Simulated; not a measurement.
# Er2Ge2Al2, PBE: a self-consistent calculation at fixed positions

Program: an electronic-structure code (development build), plane waves with its own PAW datasets. The cell is a known structure type with other elements put in, at an estimated volume. It was generated, and needn't be a real material.

## Input

Lengths are in Å, energies in eV and positions fractional. Keys for the starting density, mixing and convergence are left out.

```yaml
crystal:
  lattice:
    - [0.0, 4.168548, 0.0]
    - [4.168548, 0.0, 0.0]
    - [2.084274, 2.084274, -7.127678]
  atoms:
    - { symbol: Er, position: [0.0, 0.0, 0.0] }
    - { symbol: Er, position: [0.75, 0.25, 0.5] }
    - { symbol: Ge, position: [0.416, 0.416, 0.168] }
    - { symbol: Ge, position: [0.166, 0.666, 0.668] }
    - { symbol: Al, position: [0.5823, 0.5823, 0.8354] }
    - { symbol: Al, position: [0.3323, 0.8323, 0.3354] }
kpoints:
  mp_grid: { grid: [5, 5, 3], shift: [0.0, 0.0, 0.0] }
magnetization:
  spin_polarized: false
scf:
  occupations: { method: gaussian, width: 0.1215 }
  lower_state_search: "off"
hamiltonian:
  pseudopotentials: { kind: paw }
  xc: pbe
basis:
  ecutwfc: 420
```

## Result

- Free energy: -33839.8388 eV per cell, -5639.9731 eV per atom (its zero depends on the PAW datasets)
- Energy extrapolated to zero smearing: -33839.6258 eV per cell
- Valence electrons: 78
- k-points at the start of the run: 24
- Spin: not polarised

Electrons near each atom are the smooth valence density's integral over a sphere (radii in Å: Er 1.40, Ge 1.40, Al 1.40). The spheres may overlap, only waves up to 11 Å⁻¹ are summed, and the values aren't ionic charges.

| Atom | Electrons |
|---|---|
| Er 1 | 20.04 |
| Er 2 | 20.04 |
| Ge 3 | 13.28 |
| Ge 4 | 13.28 |
| Al 5 | 2.42 |
| Al 6 | 2.42 |

Long-wave Fourier components of the smooth valence density, as the integral over the cell of the density times exp(-iG·r), in electrons:

| h k l | d, Å | Re | Im |
|---|---|---|---|
| 0 1 0 | 4.001 | 1.27 | -11.3 |
| 0 1 1 | 4.001 | 1.27 | 11.3 |
| 1 0 0 | 4.001 | 11.3 | 1.27 |
| 1 0 1 | 4.001 | 11.3 | -1.27 |
| 0 0 2 | 3.564 | 20.2 | -16.6 |
| 0 1 2 | 3.134 | 24.3 | -5.64 |
| 0 1 -1 | 3.134 | 24.3 | 5.64 |
| 1 0 2 | 3.134 | 5.64 | 24.3 |
| 1 0 -1 | 3.134 | 5.64 | -24.3 |
| 1 1 0 | 2.724 | 36.5 | 15.4 |
| 1 1 2 | 2.724 | 36.5 | -15.4 |
| 1 -1 1 | 2.724 | 36.5 | -15.4 |
| 1 -1 -1 | 2.724 | 36.5 | 15.4 |
| 0 1 3 | 2.353 | 15.4 | 23.3 |

This state isn't known to be the ground state. Spin polarisation was switched off, and a magnetic state may lie much lower.
